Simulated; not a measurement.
# N4Y4Si6Tm3, PBE: a self-consistent calculation at fixed positions

Program: an electronic-structure code (development build), plane waves with its own PAW datasets. The cell is a stack of two films. It was generated, and needn't be a real material.

## Input

Lengths are in Å, energies in eV and positions fractional. Keys for the starting density, mixing and convergence are left out.

```yaml
crystal:
  lattice:
    - [3.464785, 0.012201, 0.024363]
    - [-1.742958, -3.029028, 0.003547]
    - [0.163102, -0.121589, 23.689019]
  atoms:
    - { symbol: "N", position: [0.659732, 0.521641, 0.080196] }
    - { symbol: "N", position: [0.3384, 0.879941, 0.18824] }
    - { symbol: "N", position: [0.013027, 0.196079, 0.293591] }
    - { symbol: "N", position: [0.678316, 0.518672, 0.4053] }
    - { symbol: "Y", position: [0.327134, 0.853441, 0.027789] }
    - { symbol: "Y", position: [0.00857, 0.217177, 0.131812] }
    - { symbol: "Y", position: [0.690728, 0.556721, 0.24359] }
    - { symbol: "Y", position: [0.367008, 0.878546, 0.350346] }
    - { symbol: Si, position: [0.775747, 0.025753, 0.576248] }
    - { symbol: Si, position: [0.800351, 0.030981, 0.756794] }
    - { symbol: Si, position: [0.779482, 0.00878, 0.942873] }
    - { symbol: Si, position: [0.454953, 0.345262, 0.572045] }
    - { symbol: Si, position: [0.44792, 0.348156, 0.755972] }
    - { symbol: Si, position: [0.451934, 0.366957, 0.93915] }
    - { symbol: Tm, position: [0.122029, 0.691822, 0.484207] }
    - { symbol: Tm, position: [0.128748, 0.693611, 0.667141] }
    - { symbol: Tm, position: [0.129608, 0.695879, 0.846404] }
kpoints:
  mp_grid: { grid: [6, 6, 1], shift: [0.5, 0.0, 0.5] }
magnetization:
  spin_polarized: false
scf:
  occupations: { method: fermi_dirac }
  lower_state_search: "off"
hamiltonian:
  pseudopotentials: { kind: paw }
  xc: pbe
basis:
  ecutwfc: 420
```

## Result

- Free energy: -59486.1389 eV per cell, -3499.1846 eV per atom (its zero depends on the PAW datasets)
- Energy extrapolated to zero smearing: -59485.6956 eV per cell
- Valence electrons: 157
- k-points at the start of the run: 18
- Spin: not polarised

Electrons near each atom are the smooth valence density's integral over a sphere (radii in Å: N 1.02, Y 1.40, Si 1.40, Tm 1.40). The spheres may overlap, only waves up to 11 Å⁻¹ are summed, and the values aren't ionic charges.

| Atom | Electrons |
|---|---|
| N 1 | 4.93 |
| N 2 | 4.88 |
| N 3 | 4.93 |
| N 4 | 4.74 |
| Y 5 | 9.40 |
| Y 6 | 9.23 |
| Y 7 | 9.24 |
| Y 8 | 9.12 |
| Si 9 | 4.55 |
| Si 10 | 4.57 |
| Si 11 | 4.71 |
| Si 12 | 4.55 |
| Si 13 | 4.57 |
| Si 14 | 4.63 |
| Tm 15 | 21.02 |
| Tm 16 | 21.14 |
| Tm 17 | 21.11 |

Long-wave Fourier components of the smooth valence density, as its integral over the cell times exp(-iG·r), in electrons:

| h k l | d, Å | Re | Im |
|---|---|---|---|
| 0 0 1 | 23.686 | -7.63 | 6.44 |
| 0 0 2 | 11.843 | -2.68 | 0.38 |
| 0 0 3 | 7.895 | -9.71 | -3.77 |
| 0 0 4 | 5.922 | -5.49 | 3.28 |
| 0 0 5 | 4.737 | -18.5 | -33.6 |
| 0 0 6 | 3.948 | 38.3 | -2.26 |
| 0 0 7 | 3.384 | -5.96 | 11.3 |
| 0 1 0 | 3.023 | -15.1 | 45.8 |
| 1 -1 0 | 3.015 | -43.6 | -21.3 |
| 0 1 1 | 3.002 | -13.1 | -20.0 |
| 1 0 0 | 2.997 | 26.0 | -32.6 |
| 0 1 -1 | 2.994 | 27.6 | -5.91 |
| 1 -1 1 | 2.994 | 19.1 | -12.9 |
| 1 -1 -1 | 2.988 | 3.49 | 28.7 |

This state isn't known to be the ground state.
